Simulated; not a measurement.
# Cu2La2Se2O2, r2SCAN +U: a self-consistent calculation at fixed positions

Program: an electronic-structure code (development build), plane waves with its own PAW datasets. The cell is strained, with displaced atoms. It was generated, and needn't be a real material.

## Input

Lengths are in Å, energies in eV and positions fractional. Keys for the starting density, mixing and convergence are left out.

```yaml
crystal:
  lattice:
    - [4.251315, -0.014865, -0.206291]
    - [-0.014865, 4.203225, -0.048724]
    - [-0.446223, -0.105394, 8.551252]
  atoms:
    - { symbol: Cu, position: [0.227021, 0.789064, 0.500074] }
    - { symbol: Cu, position: [0.758626, 0.239369, 0.499368] }
    - { symbol: La, position: [0.233426, 0.255528, 0.147136] }
    - { symbol: La, position: [0.758704, 0.727269, 0.853516] }
    - { symbol: Se, position: [0.241195, 0.263808, 0.673852] }
    - { symbol: Se, position: [0.745152, 0.751609, 0.32498] }
    - { symbol: O, position: [0.247079, 0.758727, 0.010383] }
    - { symbol: O, position: [0.732258, 0.26768, 0.000755] }
kpoints:
  mp_grid: { grid: [4, 4, 2], shift: [0.5, 0.5, 0.0] }
magnetization:
  spin_polarized: true
scf:
  occupations: { method: methfessel_paxton, width: 0.029 }
hamiltonian:
  pseudopotentials: { kind: paw }
  xc: r2scan
  hubbard:
    projectors: all-electron-ortho-atomic
    sites: [{ species: Cu, l: d, u_eff: 6.76 }]
basis:
  ecutwfc: 500
```

## Result

- Free energy: -37896.2647 eV per cell, -4737.0331 eV per atom (its zero depends on the PAW datasets)
- Energy extrapolated to zero smearing: -37896.2647 eV per cell
- Valence electrons: 104
- k-points at the start of the run: 16
- Spin: collinear, with every site's spin moment under 0.01 μB

Electrons near each atom are the smooth valence density's integral over a sphere (radii in Å: Cu 1.40, La 1.40, Se 1.40, O 0.95). The spheres may overlap, only waves up to 11 Å⁻¹ are summed, and the values aren't ionic charges.

| Atom | Electrons |
|---|---|
| Cu 1 | 18.50 |
| Cu 2 | 18.50 |
| La 3 | 8.16 |
| La 4 | 8.16 |
| Se 5 | 15.18 |
| Se 6 | 15.17 |
| O 7 | 5.70 |
| O 8 | 5.70 |

Long-wave Fourier components of the smooth valence density, as its integral over the cell times exp(-iG·r), in electrons:

| h k l | d, Å | Re | Im |
|---|---|---|---|
| 0 0 1 | 8.518 | -27.3 | -0.56 |
| 0 0 2 | 4.259 | 25.1 | -0.74 |
| 1 0 0 | 4.235 | 4.07 | 0.15 |
| 0 1 0 | 4.202 | 2.69 | -0.45 |
| 1 0 -1 | 3.954 | -16.4 | -0.80 |
| 0 1 -1 | 3.806 | -19.0 | 2.07 |
| 0 1 1 | 3.732 | 8.23 | -1.06 |
| 1 0 1 | 3.648 | 9.87 | 0.65 |
| 1 0 -2 | 3.166 | 29.7 | 1.05 |
| 0 1 -2 | 3.029 | 29.9 | -0.96 |
| 1 -1 0 | 2.996 | -7.56 | -3.40 |
| 1 1 0 | 2.970 | 8.70 | -1.95 |
| 0 1 2 | 2.955 | -19.4 | -0.09 |
| 1 1 -1 | 2.884 | -14.1 | 1.00 |

This state isn't known to be the ground state.
